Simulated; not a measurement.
# NS2Cl6In, LDA: a self-consistent calculation at fixed positions

Program: an electronic-structure code (development build), plane waves with its own PAW datasets. The cell is a known structure type with other elements put in, at an estimated volume, with no exact symmetry. It was generated, and needn't be a real material.

## Input

Lengths are in Å, energies in eV and positions fractional. Keys for the starting density, mixing and convergence are left out.

```yaml
crystal:
  lattice:
    - [0.03114127, -0.02185015, 7.05199868]
    - [4.63709262, -3.97412453, 3.55880443]
    - [4.6172721, 3.98732261, -3.51784547]
  atoms:
    - { symbol: "N", position: [0.009748, 0.503173, 0.512993] }
    - { symbol: S, position: [0.191992, 0.30339, 0.683869] }
    - { symbol: S, position: [0.810566, 0.667687, 0.292436] }
    - { symbol: Cl, position: [0.284782, 0.715747, 0.302507] }
    - { symbol: Cl, position: [0.743765, 0.284605, 0.708835] }
    - { symbol: In, position: [0.995712, 0.001143, 0.988471] }
    - { symbol: Cl, position: [0.216008, 0.173824, 0.160697] }
    - { symbol: Cl, position: [0.237084, 0.815244, 0.824097] }
    - { symbol: Cl, position: [0.753705, 0.187492, 0.177824] }
    - { symbol: Cl, position: [0.769779, 0.811714, 0.838229] }
kpoints:
  mp_grid: { grid: [4, 3, 3], shift: [0.0, 0.5, 0.5] }
magnetization:
  spin_polarized: false
scf:
  occupations: { method: fermi_dirac }
  lower_state_search: "off"
hamiltonian:
  pseudopotentials: { kind: paw }
  xc: lda
basis:
  ecutwfc: 420
```

## Result

- Free energy: -13834.3317 eV per cell, -1383.4332 eV per atom (its zero depends on the PAW datasets)
- Energy extrapolated to zero smearing: -13834.1226 eV per cell
- Valence electrons: 72
- k-points at the start of the run: 19
- Spin: not polarised

Electrons near each atom are the smooth valence density's integral over a sphere (radii in Å: N 1.02, S 1.32, Cl 1.28, In 1.40). The spheres may overlap, only waves up to 11 Å⁻¹ are summed, and the values aren't ionic charges.

| Atom | Electrons |
|---|---|
| N 1 | 5.34 |
| S 2 | 5.83 |
| S 3 | 5.59 |
| Cl 4 | 6.08 |
| Cl 5 | 6.17 |
| In 6 | 12.11 |
| Cl 7 | 6.19 |
| Cl 8 | 6.17 |
| Cl 9 | 6.09 |
| Cl 10 | 6.13 |

Long-wave Fourier components of the smooth valence density, as its integral over the cell times exp(-iG·r), in electrons:

| h k l | d, Å | Re | Im |
|---|---|---|---|
| 0 0 1 | 6.034 | 11.4 | 1.00 |
| 0 1 0 | 6.017 | 9.67 | -0.13 |
| 1 1 0 | 5.633 | 10.2 | -1.83 |
| 1 0 -1 | 5.585 | 9.27 | -0.37 |
| 1 1 -1 | 5.289 | 15.7 | -0.23 |
| 1 0 0 | 5.256 | 18.9 | 0.25 |
| 0 1 1 | 4.627 | 19.5 | 0.96 |
| 0 1 -1 | 3.970 | 18.4 | -0.51 |
| 2 1 -1 | 3.526 | 9.63 | -3.17 |
| 1 2 0 | 3.491 | 10.9 | -0.45 |
| 1 1 1 | 3.488 | 10.4 | 0.09 |
| 1 0 -2 | 3.474 | 9.96 | -0.92 |
| 1 -1 -1 | 3.458 | 13.7 | -0.94 |
| 1 2 -1 | 3.250 | 2.42 | -0.49 |

This state isn't known to be the ground state.
